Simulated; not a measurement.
# F6AgSn, a composed functional: a self-consistent calculation at fixed positions

Program: an electronic-structure code (development build), plane waves with its own PAW datasets. The cell is disordered. It was generated, and needn't be a real material.

## Input

Lengths are in Å, energies in eV and positions fractional. Keys for the starting density, mixing and convergence are left out.

```yaml
crystal:
  lattice:
    - [5.806531, 0.190991, -0.244664]
    - [-0.958307, 4.625449, 0.234968]
    - [0.756793, 0.749348, 4.974691]
  atoms:
    - { symbol: F, position: [0.013868, 0.560615, 0.541381] }
    - { symbol: F, position: [0.995385, 0.844369, 0.180458] }
    - { symbol: F, position: [0.134702, 0.185943, 0.852447] }
    - { symbol: F, position: [0.092203, 0.168343, 0.451485] }
    - { symbol: F, position: [0.870913, 0.849587, 0.754953] }
    - { symbol: F, position: [0.311032, 0.890335, 0.34636] }
    - { symbol: Ag, position: [0.733522, 0.293383, 0.155124] }
    - { symbol: Sn, position: [0.383694, 0.735549, 0.859963] }
kpoints:
  mp_grid: { grid: [3, 4, 4], shift: [0.5, 0.5, 0.0] }
magnetization:
  spin_polarized: false
scf:
  occupations: { method: cold, width: 0.0277 }
  lower_state_search: "off"
hamiltonian:
  pseudopotentials: { kind: paw }
  xc:
    exchange: { pbe: { weight: 1.0, kappa: 0.571, mu: 0.1409 } }
    correlation: pbesol
basis:
  ecutwfc: 420
```

## Result

- Free energy: -18290.5817 eV per cell, -2286.3227 eV per atom (its zero depends on the PAW datasets)
- Energy extrapolated to zero smearing: -18290.5812 eV per cell
- Valence electrons: 75
- k-points at the start of the run: 24
- Spin: not polarised

Electrons near each atom are the smooth valence density's integral over a sphere (radii in Å: F 0.96, Ag 1.40, Sn 1.40). The spheres may overlap, only waves up to 11 Å⁻¹ are summed, and the values aren't ionic charges.

| Atom | Electrons |
|---|---|
| F 1 | 6.40 |
| F 2 | 6.45 |
| F 3 | 6.48 |
| F 4 | 6.39 |
| F 5 | 6.47 |
| F 6 | 6.52 |
| Ag 7 | 17.61 |
| Sn 8 | 11.67 |

Long-wave Fourier components of the smooth valence density, as its integral over the cell times exp(-iG·r), in electrons:

| h k l | d, Å | Re | Im |
|---|---|---|---|
| 1 0 0 | 5.668 | 14.8 | -1.28 |
| 0 0 1 | 4.967 | 6.72 | -4.78 |
| 0 1 0 | 4.578 | 6.69 | 0.80 |
| 1 0 1 | 4.035 | 1.33 | 8.08 |
| 1 -1 0 | 3.957 | -9.89 | -3.28 |
| 0 1 1 | 3.729 | -13.5 | -3.46 |
| 1 0 -1 | 3.494 | -19.2 | 8.34 |
| 1 1 0 | 3.265 | 15.1 | -11.4 |
| 1 -1 -1 | 3.189 | 13.0 | -13.0 |
| 0 1 -1 | 3.092 | 12.2 | -0.94 |
| 1 1 1 | 3.046 | 13.5 | -13.6 |
| 1 -1 1 | 3.009 | -16.3 | 15.1 |
| 2 0 0 | 2.834 | -3.51 | 3.64 |
| 2 -1 0 | 2.651 | 23.2 | -11.5 |

This state isn't known to be the ground state.
